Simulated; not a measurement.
# Mo2As4, BLYP with spin-orbit coupling: a self-consistent calculation at fixed positions

Program: an electronic-structure code (development build), plane waves with its own PAW datasets. The cell is strained, with displaced atoms. It was generated, and needn't be a real material.

## Input

Lengths are in Å, energies in eV and positions fractional. Keys for the starting density, mixing and convergence are left out.

```yaml
crystal:
  lattice:
    - [0.032667, 3.233453, 0.041026]
    - [4.57592, -1.571849, 0.066164]
    - [-0.872585, 1.525662, -6.779301]
  atoms:
    - { symbol: Mo, position: [0.814512, 0.372729, 0.704284] }
    - { symbol: Mo, position: [0.14671, 0.641085, 0.301559] }
    - { symbol: As, position: [0.175262, 0.228122, 0.957361] }
    - { symbol: As, position: [0.926117, 0.742423, 0.031773] }
    - { symbol: As, position: [0.550184, 0.766282, 0.610028] }
    - { symbol: As, position: [0.320397, 0.204429, 0.428186] }
kpoints:
  mp_grid: { grid: [6, 4, 3], shift: [0.5, 0.5, 0.0] }
magnetization:
  noncollinear: true
  spin_orbit: true
scf:
  occupations: { method: fermi_dirac }
hamiltonian:
  pseudopotentials: { kind: paw_fr }
  xc: blyp
basis:
  ecutwfc: 420
```

## Result

- Free energy: -29407.0467 eV per cell, -4901.1744 eV per atom (its zero depends on the PAW datasets)
- Energy extrapolated to zero smearing: -29406.9973 eV per cell
- Valence electrons: 88
- k-points at the start of the run: 36
- Spin: spinor wavefunctions, with every site's spin moment under 0.01 μB

Electrons near each atom are the smooth valence density's integral over a sphere (radii in Å: Mo 1.40, As 1.40). The spheres may overlap, only waves up to 11 Å⁻¹ are summed, and the values aren't ionic charges.

| Atom | Electrons |
|---|---|
| Mo 1 | 13.03 |
| Mo 2 | 12.83 |
| As 3 | 14.36 |
| As 4 | 14.45 |
| As 5 | 14.39 |
| As 6 | 14.40 |

Long-wave Fourier components of the smooth valence density, as its integral over the cell times exp(-iG·r), in electrons:

| h k l | d, Å | Re | Im |
|---|---|---|---|
| 0 0 1 | 6.780 | -3.67 | 3.78 |
| 0 1 0 | 4.542 | -8.24 | 1.14 |
| 0 1 -1 | 4.061 | -6.16 | 1.84 |
| 0 1 1 | 3.539 | 7.07 | 0.15 |
| 0 0 2 | 3.390 | 13.7 | -0.32 |
| 1 0 0 | 3.034 | 7.52 | -9.54 |
| 1 -1 1 | 2.974 | 0.28 | -6.49 |
| 1 -1 0 | 2.940 | 8.22 | -5.22 |
| 1 0 1 | 2.940 | 6.71 | -4.74 |
| 0 1 -2 | 2.933 | -8.64 | -5.57 |
| 1 0 -1 | 2.625 | 33.7 | 7.04 |
| 1 -1 2 | 2.548 | 32.5 | 0.41 |
| 0 1 2 | 2.542 | 27.3 | -1.25 |
| 1 -1 -1 | 2.486 | 15.8 | -6.06 |

This state isn't known to be the ground state.
